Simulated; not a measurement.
# HgC4F12PbZn, PBE: a self-consistent calculation at fixed positions

Program: an electronic-structure code (development build), plane waves with its own PAW datasets. The cell is a stack of two films. It was generated, and needn't be a real material.

## Input

Lengths are in Å, energies in eV and positions fractional. Keys for the starting density, mixing and convergence are left out.

```yaml
crystal:
  lattice:
    - [5.172944, 0.135339, 0.003442]
    - [-1.889497, 4.984786, 0.013341]
    - [0.006912, 0.030841, 10.460474]
  atoms:
    - { symbol: Hg, position: [0.104008, 0.721876, 0.108578] }
    - { symbol: C, position: [0.423375, 0.960493, 0.011472] }
    - { symbol: C, position: [0.776979, 0.53436, 0.206525] }
    - { symbol: F, position: [0.075214, 0.439178, 0.51273] }
    - { symbol: F, position: [0.577279, 0.607452, 0.238851] }
    - { symbol: C, position: [0.869089, 0.744378, 0.508763] }
    - { symbol: C, position: [0.776761, 0.312479, 0.255742] }
    - { symbol: F, position: [0.083145, 0.879319, 0.432836] }
    - { symbol: F, position: [0.563099, 0.156883, 0.316333] }
    - { symbol: F, position: [0.694867, 0.857098, 0.525058] }
    - { symbol: F, position: [0.959383, 0.186339, 0.219841] }
    - { symbol: Pb, position: [0.781818, 0.239394, 0.715697] }
    - { symbol: F, position: [0.020485, 0.021863, 0.765334] }
    - { symbol: F, position: [0.116679, 0.544409, 0.603942] }
    - { symbol: F, position: [0.932115, 0.510111, 0.877758] }
    - { symbol: F, position: [0.564475, 0.464619, 0.675379] }
    - { symbol: F, position: [0.448616, 0.930235, 0.81973] }
    - { symbol: F, position: [0.361491, 0.328968, 0.946368] }
    - { symbol: Zn, position: [0.156215, 0.929951, 0.91575] }
kpoints:
  mp_grid: { grid: [4, 4, 2], shift: [0.5, 0.0, 0.0] }
magnetization:
  spin_polarized: false
scf:
  occupations: { method: fermi_dirac, width: 0.1365 }
  lower_state_search: "off"
hamiltonian:
  pseudopotentials: { kind: paw }
  xc: pbe
basis:
  ecutwfc: 420
```

## Result

- Free energy: -39712.0406 eV per cell, -2090.1074 eV per atom (its zero depends on the PAW datasets)
- Energy extrapolated to zero smearing: -39711.9228 eV per cell
- Valence electrons: 146
- k-points at the start of the run: 16
- Spin: not polarised

Electrons near each atom are the smooth valence density's integral over a sphere (radii in Å: Hg 1.40, C 1.06, F 0.96, Pb 1.40, Zn 1.40). The spheres may overlap, only waves up to 11 Å⁻¹ are summed, and the values aren't ionic charges.

| Atom | Electrons |
|---|---|
| Hg 1 | 19.09 |
| C 2 | 3.64 |
| C 3 | 5.40 |
| F 4 | 7.70 |
| F 5 | 6.94 |
| C 6 | 5.04 |
| C 7 | 5.47 |
| F 8 | 6.81 |
| F 9 | 6.88 |
| F 10 | 6.91 |
| F 11 | 6.80 |
| Pb 12 | 12.32 |
| F 13 | 6.78 |
| F 14 | 7.72 |
| F 15 | 6.68 |
| F 16 | 6.74 |
| F 17 | 6.72 |
| F 18 | 6.57 |
| Zn 19 | 12.86 |

Long-wave Fourier components of the smooth valence density, as its integral over the cell times exp(-iG·r), in electrons:

| h k l | d, Å | Re | Im |
|---|---|---|---|
| 0 0 1 | 10.460 | 8.69 | 8.57 |
| 0 0 2 | 5.230 | -8.36 | -5.58 |
| 0 1 0 | 5.032 | -0.50 | 8.25 |
| 1 0 0 | 4.885 | 25.2 | -0.80 |
| 0 1 1 | 4.545 | 17.7 | 11.5 |
| 0 1 -1 | 4.525 | -2.93 | 1.17 |
| 1 0 1 | 4.432 | 2.98 | -21.7 |
| 1 0 -1 | 4.421 | 0.45 | -21.1 |
| 1 -1 0 | 4.281 | -19.9 | -20.8 |
| 1 -1 -1 | 3.965 | -2.79 | -20.0 |
| 1 -1 1 | 3.959 | -10.0 | -21.6 |
| 0 1 2 | 3.637 | 9.54 | 46.2 |
| 0 1 -2 | 3.616 | -9.01 | 0.60 |
| 1 0 2 | 3.576 | 17.0 | -34.8 |

This state isn't known to be the ground state.
